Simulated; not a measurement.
# K2NaF6Mo, PBEsol: a self-consistent calculation at fixed positions

Program: an electronic-structure code (development build), plane waves with its own PAW datasets. The cell is strained, with displaced atoms. It was generated, and needn't be a real material.

## Input

Lengths are in Å, energies in eV and positions fractional. Keys for the starting density, mixing and convergence are left out.

```yaml
crystal:
  lattice:
    - [0.129169, 4.331115, 4.204566]
    - [4.2143, 0.040896, 4.29284]
    - [4.168669, 4.373757, 0.086527]
  atoms:
    - { symbol: K, position: [0.252621, 0.243463, 0.259301] }
    - { symbol: K, position: [0.74475, 0.749222, 0.751769] }
    - { symbol: Na, position: [0.506652, 0.501948, 0.494228] }
    - { symbol: F, position: [0.758673, 0.240969, 0.24121] }
    - { symbol: F, position: [0.244754, 0.762069, 0.238604] }
    - { symbol: F, position: [0.233297, 0.769158, 0.763481] }
    - { symbol: F, position: [0.758973, 0.241321, 0.760996] }
    - { symbol: F, position: [0.241922, 0.238787, 0.762126] }
    - { symbol: F, position: [0.759578, 0.758177, 0.234723] }
    - { symbol: Mo, position: [0.00291, 0.996619, 0.001333] }
kpoints:
  mp_grid: { grid: [4, 4, 4], shift: [0.5, 0.5, 0.5] }
magnetization:
  spin_polarized: false
scf:
  occupations: { method: fermi_dirac, width: 0.0123 }
  lower_state_search: "off"
hamiltonian:
  pseudopotentials: { kind: paw }
  xc: pbesol
basis:
  ecutwfc: 420
```

## Result

- Free energy: -14215.7727 eV per cell, -1421.5773 eV per atom (its zero depends on the PAW datasets)
- Energy extrapolated to zero smearing: -14215.7622 eV per cell
- Valence electrons: 83
- k-points at the start of the run: 32
- Spin: not polarised

Electrons near each atom are the smooth valence density's integral over a sphere (radii in Å: K 1.40, Na 1.40, F 0.96, Mo 1.40). The spheres may overlap, only waves up to 11 Å⁻¹ are summed, and the values aren't ionic charges.

| Atom | Electrons |
|---|---|
| K 1 | 7.80 |
| K 2 | 7.80 |
| Na 3 | 8.64 |
| F 4 | 6.73 |
| F 5 | 6.70 |
| F 6 | 6.75 |
| F 7 | 6.69 |
| F 8 | 6.71 |
| F 9 | 6.72 |
| Mo 10 | 13.08 |

Long-wave Fourier components of the smooth valence density, as the integral over the cell of the density times exp(-iG·r), in electrons:

| h k l | d, Å | Re | Im |
|---|---|---|---|
| 1 1 1 | 4.972 | 5.52 | 0.03 |
| 0 1 0 | 4.909 | 6.01 | 0.26 |
| 0 0 1 | 4.833 | 5.53 | -0.38 |
| 1 0 0 | 4.769 | 4.85 | 0.17 |
| 1 0 1 | 4.331 | 17.3 | 0.36 |
| 1 1 0 | 4.203 | 17.2 | -1.20 |
| 0 1 1 | 4.124 | 17.3 | 1.16 |
| 0 1 -1 | 3.018 | 13.6 | 0.44 |
| 1 1 2 | 3.017 | 13.7 | 0.51 |
| 2 1 1 | 3.015 | 13.5 | -0.24 |
| 1 2 1 | 3.007 | 13.7 | 0.08 |
| 1 -1 0 | 2.958 | 13.4 | -1.41 |
| 1 0 -1 | 2.884 | 13.1 | -0.58 |
| 2 1 2 | 2.617 | -1.33 | 0.00 |

This state isn't known to be the ground state.
